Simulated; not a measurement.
# Se2TbRb, PBE: a self-consistent calculation at fixed positions

Program: an electronic-structure code (development build), plane waves with its own PAW datasets. The cell is a slab in vacuum. It was generated, and needn't be a real material.

## Input

Lengths are in Å, energies in eV and positions fractional. Keys for the starting density, mixing and convergence are left out.

```yaml
crystal:
  lattice:
    - [4.184411, 0.0, 0.0]
    - [0.466801, 8.043042, 0.0]
    - [0.0, 0.0, 10.898065]
  atoms:
    - { symbol: Se, position: [0.876137, 0.596713, 0.231116] }
    - { symbol: Se, position: [0.404571, 0.195839, 0.257432] }
    - { symbol: Tb, position: [0.371739, 0.470527, 0.068669] }
    - { symbol: Rb, position: [0.861638, 0.958776, 0.087116] }
kpoints:
  mp_grid: { grid: [4, 3, 1], shift: [0.0, 0.5, 0.0] }
magnetization:
  spin_polarized: false
scf:
  occupations: { method: fermi_dirac }
  lower_state_search: "off"
hamiltonian:
  pseudopotentials: { kind: paw }
  xc: pbe
basis:
  ecutwfc: 420
```

## Result

- Free energy: -24146.0537 eV per cell, -6036.5134 eV per atom (its zero depends on the PAW datasets)
- Energy extrapolated to zero smearing: -24145.5936 eV per cell
- Valence electrons: 60
- k-points at the start of the run: 7
- Spin: not polarised

Electrons near each atom are the smooth valence density's integral over a sphere (radii in Å: Se 1.40, Tb 1.40, Rb 1.40). The spheres may overlap, only waves up to 11 Å⁻¹ are summed, and the values aren't ionic charges.

| Atom | Electrons |
|---|---|
| Se 1 | 14.87 |
| Se 2 | 14.76 |
| Tb 3 | 16.80 |
| Rb 4 | 7.47 |

Long-wave Fourier components of the smooth valence density, as the integral over the cell of the density times exp(-iG·r), in electrons:

| h k l | d, Å | Re | Im |
|---|---|---|---|
| 0 0 1 | 10.898 | 24.3 | -43.2 |
| 0 1 0 | 8.043 | -16.8 | -6.86 |
| 0 1 1 | 6.471 | -16.3 | 10.7 |
| 0 1 -1 | 6.471 | -4.58 | -9.79 |
| 0 0 2 | 5.449 | -14.5 | -20.4 |
| 0 1 2 | 4.511 | 1.76 | 13.0 |
| 0 1 -2 | 4.511 | -2.71 | -4.79 |
| 1 0 0 | 4.177 | -7.54 | -4.00 |
| 0 2 0 | 4.021 | 12.4 | -12.3 |
| 1 0 1 | 3.901 | -4.34 | -0.32 |
| 1 0 -1 | 3.901 | -3.68 | -7.63 |
| 1 1 0 | 3.798 | -12.7 | 21.4 |
| 0 2 1 | 3.773 | 0.40 | 3.18 |
| 0 2 -1 | 3.773 | 32.3 | 7.84 |

This state isn't known to be the ground state. Spin polarisation was switched off, and a magnetic state may lie much lower.
